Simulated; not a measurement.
# F6TbCs2Li, PBE +U: a self-consistent calculation at fixed positions

Program: an electronic-structure code (development build), plane waves with its own PAW datasets. The cell is a known structure type with other elements put in, at an estimated volume. It was generated, and needn't be a real material.

## Input

Lengths are in Å, energies in eV and positions fractional. Keys for the starting density, mixing and convergence are left out.

```yaml
crystal:
  lattice:
    - [0.0, 4.51072212, 4.51072212]
    - [4.51072212, 0.0, 4.51072212]
    - [4.51072212, 4.51072212, 0.0]
  atoms:
    - { symbol: F, position: [0.75, 0.25, 0.25] }
    - { symbol: F, position: [0.25, 0.75, 0.25] }
    - { symbol: F, position: [0.25, 0.75, 0.75] }
    - { symbol: F, position: [0.75, 0.25, 0.75] }
    - { symbol: F, position: [0.25, 0.25, 0.75] }
    - { symbol: F, position: [0.75, 0.75, 0.25] }
    - { symbol: Tb, position: [0.0, 0.0, 0.0] }
    - { symbol: Cs, position: [0.25, 0.25, 0.25] }
    - { symbol: Cs, position: [0.75, 0.75, 0.75] }
    - { symbol: Li, position: [0.5, 0.5, 0.5] }
kpoints:
  mp_grid: { grid: [4, 4, 4], shift: [0.0, 0.0, 0.0] }
magnetization:
  spin_polarized: true
scf:
  occupations: { method: cold, width: 0.0441 }
hamiltonian:
  pseudopotentials: { kind: paw }
  xc: pbe
  hubbard:
    projectors: all-electron-ortho-atomic
    sites: [{ species: Tb, l: f, u_eff: 2.37 }]
basis:
  ecutwfc: 420
```

## Result

- Free energy: -26356.1330 eV per cell, -2635.6133 eV per atom (its zero depends on the PAW datasets)
- Energy extrapolated to zero smearing: -26356.1330 eV per cell
- Valence electrons: 82
- k-points at the start of the run: 8
- Spin: collinear
- Total spin moment of the cell: about 6.0 μB

Electrons near each atom are the smooth valence density's integral over a sphere (radii in Å: F 0.96, Tb 1.40, Cs 1.40, Li 1.40). The spheres may overlap, only waves up to 11 Å⁻¹ are summed, and the values aren't ionic charges. The spin moments are the program's own, from other spheres that don't overlap.

| Atom | Electrons | Spin moment, μB |
|---|---|---|
| F 1 | 6.70 | 0.00 |
| F 2 | 6.70 | 0.00 |
| F 3 | 6.70 | 0.00 |
| F 4 | 6.70 | 0.00 |
| F 5 | 6.70 | 0.00 |
| F 6 | 6.70 | 0.00 |
| Tb 7 | 16.75 | 5.86 |
| Cs 8 | 6.71 | 0.00 |
| Cs 9 | 6.71 | 0.00 |
| Li 10 | 2.57 | 0.00 |

Eigenvalues of the Hubbard occupation matrices (spin up; spin down):

- Tb 7 4f: 1.00 1.00 1.00 1.00 1.00 1.00 1.00; 0.01 0.01 0.01 0.02 0.02 0.02 1.00

Long-wave Fourier components of the smooth valence density, as its integral over the cell times exp(-iG·r), in electrons:

| h k l | d, Å | Re | Im |
|---|---|---|---|
| 0 1 0 | 5.208 | 13.0 | 0.00 |
| 1 0 0 | 5.208 | 13.0 | 0.00 |
| 1 1 1 | 5.208 | 13.0 | 0.00 |
| 0 0 1 | 5.208 | 13.0 | 0.00 |
| 0 1 1 | 4.511 | 18.9 | 0.00 |
| 1 0 1 | 4.511 | 18.9 | 0.00 |
| 1 1 0 | 4.511 | 18.9 | 0.00 |
| 1 2 1 | 3.190 | 9.20 | 0.00 |
| 1 -1 0 | 3.190 | 9.20 | 0.00 |
| 2 1 1 | 3.190 | 9.20 | 0.00 |
| 0 1 -1 | 3.190 | 9.20 | 0.00 |
| 1 0 -1 | 3.190 | 9.20 | 0.00 |
| 1 1 2 | 3.190 | 9.20 | 0.00 |
| 0 2 1 | 2.720 | 8.94 | 0.00 |

This state isn't known to be the ground state. An open f shell has many self-consistent states, and a run often ends in a higher one.
